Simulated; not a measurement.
# Ga2SiMn2Ho3, r2SCAN: a self-consistent calculation at fixed positions

Program: an electronic-structure code (development build), plane waves with its own PAW datasets. The cell is a crystal's, with a point defect. It was generated, and needn't be a real material.

## Input

Lengths are in Å, energies in eV and positions fractional. Keys for the starting density, mixing and convergence are left out.

```yaml
crystal:
  lattice:
    - [3.411626, 6.346072, 0.076469]
    - [-3.660705, 6.489878, -0.054282]
    - [0.079818, 0.00782, 4.156542]
  atoms:
    - { symbol: Ga, position: [0.325707, 0.328123, 0.007053] }
    - { symbol: Ga, position: [0.650913, 0.680698, 0.09474] }
    - { symbol: Si, position: [0.018885, 0.994896, 0.579348] }
    - { symbol: Mn, position: [0.263099, 0.781593, 0.052482] }
    - { symbol: Mn, position: [0.764611, 0.007431, 0.984852] }
    - { symbol: Ho, position: [0.61305, 0.412389, 0.514177] }
    - { symbol: Ho, position: [0.389438, 0.046574, 0.559191] }
    - { symbol: Ho, position: [0.990277, 0.599631, 0.557893] }
kpoints:
  mp_grid: { grid: [3, 3, 4], shift: [0.0, 0.0, 0.5] }
magnetization:
  spin_polarized: false
scf:
  occupations: { method: fermi_dirac }
  lower_state_search: standard
hamiltonian:
  pseudopotentials: { kind: paw }
  xc: r2scan
basis:
  ecutwfc: 500
```

## Result

- Free energy: -50008.7206 eV per cell, -6251.0901 eV per atom (its zero depends on the PAW datasets)
- Energy extrapolated to zero smearing: -50008.0552 eV per cell
- Valence electrons: 123
- k-points at the start of the run: 18
- Spin: not polarised

Electrons near each atom are the smooth valence density's integral over a sphere (radii in Å: Ga 1.40, Si 1.40, Mn 1.40, Ho 1.40). The spheres may overlap, only waves up to 11 Å⁻¹ are summed, and the values aren't ionic charges.

| Atom | Electrons |
|---|---|
| Ga 1 | 12.13 |
| Ga 2 | 12.16 |
| Si 3 | 3.28 |
| Mn 4 | 14.20 |
| Mn 5 | 14.18 |
| Ho 6 | 18.85 |
| Ho 7 | 18.93 |
| Ho 8 | 18.87 |

Long-wave Fourier components of the smooth valence density, as its integral over the cell times exp(-iG·r), in electrons:

| h k l | d, Å | Re | Im |
|---|---|---|---|
| 1 1 0 | 6.414 | -8.93 | 8.69 |
| 0 1 0 | 6.295 | -4.20 | 8.98 |
| 1 0 0 | 6.087 | -18.9 | 0.04 |
| 0 0 1 | 4.154 | -4.98 | 4.94 |
| 1 2 0 | 3.724 | 5.76 | 0.31 |
| 2 1 0 | 3.595 | -9.84 | 26.2 |
| 1 -1 0 | 3.532 | -4.71 | -24.3 |
| 0 1 -1 | 3.518 | 7.01 | 8.70 |
| 1 1 1 | 3.494 | 3.53 | 1.81 |
| 1 0 1 | 3.488 | -0.71 | 1.64 |
| 1 1 -1 | 3.479 | 17.8 | 17.3 |
| 0 1 1 | 3.418 | 21.7 | 15.5 |
| 1 0 -1 | 3.377 | -4.02 | -7.61 |
| 2 2 0 | 3.207 | 20.9 | -11.0 |

This state isn't known to be the ground state.
